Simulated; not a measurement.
# Bi2O4Br2Sr2, a composed functional: a self-consistent calculation at fixed positions

Program: an electronic-structure code (development build), plane waves with its own PAW datasets. The cell is strained, with displaced atoms. It was generated, and needn't be a real material.

## Input

Lengths are in Å, energies in eV and positions fractional. Keys for the starting density, mixing and convergence are left out.

```yaml
crystal:
  lattice:
    - [5.571084, -0.05614, -0.007825]
    - [2.847958, -6.23915, 0.03747]
    - [0.00766, 0.036438, -5.423171]
  atoms:
    - { symbol: Bi, position: [0.03312, 0.855858, 0.768012] }
    - { symbol: Bi, position: [0.917747, 0.175818, 0.252114] }
    - { symbol: O, position: [0.262331, 0.962106, 0.029841] }
    - { symbol: O, position: [0.736512, 0.003489, 0.519018] }
    - { symbol: O, position: [0.792547, 0.967431, 0.030528] }
    - { symbol: O, position: [0.243802, 0.02503, 0.502986] }
    - { symbol: Br, position: [0.720192, 0.494056, 0.732124] }
    - { symbol: Br, position: [0.251014, 0.495889, 0.25373] }
    - { symbol: Sr, position: [0.375326, 0.233142, 0.715861] }
    - { symbol: Sr, position: [0.610588, 0.775039, 0.29102] }
kpoints:
  mp_grid: { grid: [4, 3, 4], shift: [0.0, 0.0, 0.0] }
magnetization:
  spin_polarized: false
scf:
  occupations: { method: tetrahedron }
  lower_state_search: "off"
hamiltonian:
  pseudopotentials: { kind: paw }
  xc: { exchange: { pbe: 0.13, rpw86: 0.87 }, correlation: pbe }
basis:
  ecutwfc: 420
```

## Result

- Free energy: -40018.3770 eV per cell, -4001.8377 eV per atom (its zero depends on the PAW datasets)
- Valence electrons: 88
- k-points at the start of the run: 26
- Spin: not polarised

Electrons near each atom are the smooth valence density's integral over a sphere (radii in Å: Bi 1.40, O 0.95, Br 1.40, Sr 1.40). The spheres may overlap, only waves up to 11 Å⁻¹ are summed, and the values aren't ionic charges.

| Atom | Electrons |
|---|---|
| Bi 1 | 13.24 |
| Bi 2 | 12.82 |
| O 3 | 5.69 |
| O 4 | 5.79 |
| O 5 | 5.85 |
| O 6 | 5.74 |
| Br 7 | 6.16 |
| Br 8 | 6.15 |
| Sr 9 | 8.27 |
| Sr 10 | 8.24 |

Long-wave Fourier components of the smooth valence density, as the integral over the cell of the density times exp(-iG·r), in electrons:

| h k l | d, Å | Re | Im |
|---|---|---|---|
| 0 1 0 | 6.210 | 26.4 | -0.18 |
| 0 0 1 | 5.423 | -3.27 | -1.37 |
| 1 1 0 | 5.121 | 8.51 | 1.00 |
| 1 0 0 | 5.045 | 10.1 | 2.36 |
| 0 1 -1 | 4.112 | 4.94 | 3.83 |
| 0 1 1 | 4.058 | -3.89 | 4.14 |
| 1 1 -1 | 3.728 | 16.0 | 1.44 |
| 1 1 1 | 3.718 | -6.56 | 1.23 |
| 1 0 1 | 3.709 | 10.1 | -0.48 |
| 1 0 -1 | 3.679 | -1.85 | -1.18 |
| 1 2 0 | 3.355 | 3.05 | 0.44 |
| 1 -1 0 | 3.291 | 10.7 | 0.94 |
| 0 2 0 | 3.105 | 7.26 | 4.65 |
| 1 2 -1 | 2.865 | 29.1 | 1.36 |

This state isn't known to be the ground state.
